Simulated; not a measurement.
# F8Pb4, PBE: a self-consistent calculation at fixed positions

Program: an electronic-structure code (development build), plane waves with its own PAW datasets. The cell is strained, with displaced atoms. It was generated, and needn't be a real material.

## Input

Lengths are in Å, energies in eV and positions fractional. Keys for the starting density, mixing and convergence are left out.

```yaml
crystal:
  lattice:
    - [-3.080316, 6.045297, 3.059993]
    - [3.136364, -2.969646, 6.07003]
    - [3.004921, 2.955602, 0.058699]
  atoms:
    - { symbol: F, position: [0.131935, 0.181109, 0.432697] }
    - { symbol: F, position: [0.110783, 0.694261, 0.940088] }
    - { symbol: F, position: [0.638037, 0.934425, 0.170367] }
    - { symbol: F, position: [0.61712, 0.428988, 0.709938] }
    - { symbol: F, position: [0.369807, 0.561621, 0.320556] }
    - { symbol: F, position: [0.379874, 0.056833, 0.82161] }
    - { symbol: F, position: [0.885233, 0.308315, 0.07148] }
    - { symbol: F, position: [0.876397, 0.8022, 0.561545] }
    - { symbol: Pb, position: [0.000506, 0.993165, 0.995248] }
    - { symbol: Pb, position: [0.002719, 0.516753, 0.477927] }
    - { symbol: Pb, position: [0.481333, 0.738757, 0.760404] }
    - { symbol: Pb, position: [0.505008, 0.257018, 0.237177] }
kpoints:
  mp_grid: { grid: [3, 3, 5], shift: [0.5, 0.0, 0.0] }
magnetization:
  spin_polarized: false
scf:
  occupations: { method: fermi_dirac }
  lower_state_search: "off"
hamiltonian:
  pseudopotentials: { kind: paw }
  xc: pbe
basis:
  ecutwfc: 420
```

## Result

- Free energy: -54098.5751 eV per cell, -4508.2146 eV per atom (its zero depends on the PAW datasets)
- Energy extrapolated to zero smearing: -54098.5751 eV per cell
- Valence electrons: 112
- k-points at the start of the run: 23
- Spin: not polarised

Electrons near each atom are the smooth valence density's integral over a sphere (radii in Å: F 0.96, Pb 1.40). The spheres may overlap, only waves up to 11 Å⁻¹ are summed, and the values aren't ionic charges.

| Atom | Electrons |
|---|---|
| F 1 | 6.65 |
| F 2 | 6.68 |
| F 3 | 6.65 |
| F 4 | 6.67 |
| F 5 | 6.67 |
| F 6 | 6.66 |
| F 7 | 6.65 |
| F 8 | 6.67 |
| Pb 9 | 11.72 |
| Pb 10 | 11.72 |
| Pb 11 | 11.69 |
| Pb 12 | 11.71 |

Long-wave Fourier components of the smooth valence density, as its integral over the cell times exp(-iG·r), in electrons:

| h k l | d, Å | Re | Im |
|---|---|---|---|
| 0 1 0 | 7.325 | -0.80 | 1.97 |
| 1 0 0 | 7.029 | 0.85 | -1.22 |
| 1 -1 0 | 5.598 | 0.35 | -2.23 |
| 1 1 0 | 4.671 | 2.13 | 2.82 |
| 1 0 1 | 4.039 | -0.53 | -0.90 |
| 0 0 1 | 4.033 | 2.86 | -1.08 |
| 0 2 0 | 3.663 | -1.14 | -1.34 |
| 0 1 1 | 3.662 | 0.54 | 0.27 |
| 1 -1 1 | 3.568 | 0.97 | 0.57 |
| 1 -2 0 | 3.517 | 32.9 | 1.05 |
| 2 0 0 | 3.514 | 35.1 | 1.23 |
| 1 1 1 | 3.506 | 33.2 | 1.81 |
| 2 -1 0 | 3.417 | 0.38 | -1.48 |
| 0 1 -1 | 3.417 | 34.4 | -1.82 |

This state isn't known to be the ground state.
